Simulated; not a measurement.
# NTm, PBE: a self-consistent calculation at fixed positions

Program: an electronic-structure code (development build), plane waves with its own PAW datasets. The cell is a known structure type with other elements put in, then strained and with its atoms displaced. It was generated, and needn't be a real material.

## Input

Lengths are in Å, energies in eV and positions fractional. Keys for the starting density, mixing and convergence are left out.

```yaml
crystal:
  lattice:
    - [0.055002, 2.503256, 2.443207]
    - [2.509832, 0.056381, 2.441829]
    - [2.543942, 2.535987, 0.022271]
  atoms:
    - { symbol: "N", position: [0.023504, 0.99742, 0.036143] }
    - { symbol: Tm, position: [0.473953, 0.498658, 0.456327] }
kpoints:
  mp_grid: { grid: [6, 6, 6], shift: [0.0, 0.5, 0.0] }
magnetization:
  spin_polarized: false
scf:
  occupations: { method: fermi_dirac }
  lower_state_search: "off"
hamiltonian:
  pseudopotentials: { kind: paw }
  xc: pbe
basis:
  ecutwfc: 420
```

## Result

- Free energy: -13297.6073 eV per cell, -6648.8036 eV per atom (its zero depends on the PAW datasets)
- Energy extrapolated to zero smearing: -13297.4421 eV per cell
- Valence electrons: 28
- k-points at the start of the run: 108
- Spin: not polarised

Electrons near each atom are the smooth valence density's integral over a sphere (radii in Å: N 1.02, Tm 1.40). The spheres may overlap, only waves up to 11 Å⁻¹ are summed, and the values aren't ionic charges.

| Atom | Electrons |
|---|---|
| N 1 | 4.79 |
| Tm 2 | 21.01 |

Long-wave Fourier components of the smooth valence density, as its integral over the cell times exp(-iG·r), in electrons:

| h k l | d, Å | Re | Im |
|---|---|---|---|
| 1 1 1 | 2.907 | -10.8 | -7.88 |
| 0 0 1 | 2.872 | -11.5 | -4.92 |
| 1 0 0 | 2.824 | -11.7 | -2.96 |
| 0 1 0 | 2.821 | -11.9 | -0.07 |
| 0 1 1 | 2.498 | 16.3 | 3.26 |
| 1 0 1 | 2.490 | 15.3 | 4.80 |
| 1 1 0 | 2.431 | 16.3 | 1.96 |
| 1 1 2 | 1.796 | 9.05 | 5.86 |
| 1 2 1 | 1.750 | 10.4 | 3.85 |
| 2 1 1 | 1.748 | 9.46 | 4.94 |
| 1 0 -1 | 1.735 | 11.3 | -0.97 |
| 1 -1 0 | 1.733 | 11.2 | 1.27 |
| 0 1 -1 | 1.732 | 10.9 | -2.22 |
| 1 2 2 | 1.522 | -5.34 | -6.08 |

This state isn't known to be the ground state.
